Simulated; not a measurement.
# PdFe3N, a composed functional: a self-consistent calculation at fixed positions

Program: an electronic-structure code (development build), plane waves with its own PAW datasets. The cell is a known structure type with other elements put in, at an estimated volume. It was generated, and needn't be a real material.

## Input

Lengths are in Å, energies in eV and positions fractional. Keys for the starting density, mixing and convergence are left out.

```yaml
crystal:
  lattice:
    - [3.871681, 0.0, 0.0]
    - [0.0, 3.871681, 0.0]
    - [0.0, 0.0, 3.871681]
  atoms:
    - { symbol: Pd, position: [0.0, 0.0, 0.0] }
    - { symbol: Fe, position: [0.0, 0.5, 0.5] }
    - { symbol: Fe, position: [0.5, 0.0, 0.5] }
    - { symbol: Fe, position: [0.5, 0.5, 0.0] }
    - { symbol: "N", position: [0.5, 0.5, 0.5] }
kpoints:
  mp_grid: { grid: [5, 5, 5], shift: [0.0, 0.0, 0.0] }
magnetization:
  spin_polarized: false
scf:
  occupations: { method: fermi_dirac, width: 0.0445 }
  lower_state_search: "off"
hamiltonian:
  pseudopotentials: { kind: paw }
  xc:
    exchange: { pbe: { weight: 1.0, kappa: 1.285, mu: 0.2536 } }
    correlation: lyp
basis:
  ecutwfc: 420
```

## Result

- Free energy: -20882.8216 eV per cell, -4176.5643 eV per atom (its zero depends on the PAW datasets)
- Energy extrapolated to zero smearing: -20882.7835 eV per cell
- Valence electrons: 71
- k-points at the start of the run: 10
- Spin: not polarised

Electrons near each atom are the smooth valence density's integral over a sphere (radii in Å: Pd 1.40, Fe 1.40, N 1.02). The spheres may overlap, only waves up to 11 Å⁻¹ are summed, and the values aren't ionic charges.

| Atom | Electrons |
|---|---|
| Pd 1 | 17.38 |
| Fe 2 | 16.08 |
| Fe 3 | 16.08 |
| Fe 4 | 16.08 |
| N 5 | 5.15 |

Long-wave Fourier components of the smooth valence density, as its integral over the cell times exp(-iG·r), in electrons:

| h k l | d, Å | Re | Im |
|---|---|---|---|
| 0 0 1 | 3.872 | -3.03 | 0.00 |
| 0 1 0 | 3.872 | -3.03 | 0.00 |
| 1 0 0 | 3.872 | -3.03 | 0.00 |
| 0 1 1 | 2.738 | 3.01 | 0.00 |
| 0 1 -1 | 2.738 | 3.01 | 0.00 |
| 1 0 1 | 2.738 | 3.01 | 0.00 |
| 1 0 -1 | 2.738 | 3.01 | 0.00 |
| 1 1 0 | 2.738 | 3.01 | 0.00 |
| 1 -1 0 | 2.738 | 3.01 | 0.00 |
| 1 1 1 | 2.235 | 34.0 | 0.00 |
| 1 1 -1 | 2.235 | 34.0 | 0.00 |
| 1 -1 1 | 2.235 | 34.0 | 0.00 |
| 1 -1 -1 | 2.235 | 34.0 | 0.00 |
| 0 0 2 | 1.936 | 33.4 | 0.00 |

This state isn't known to be the ground state.
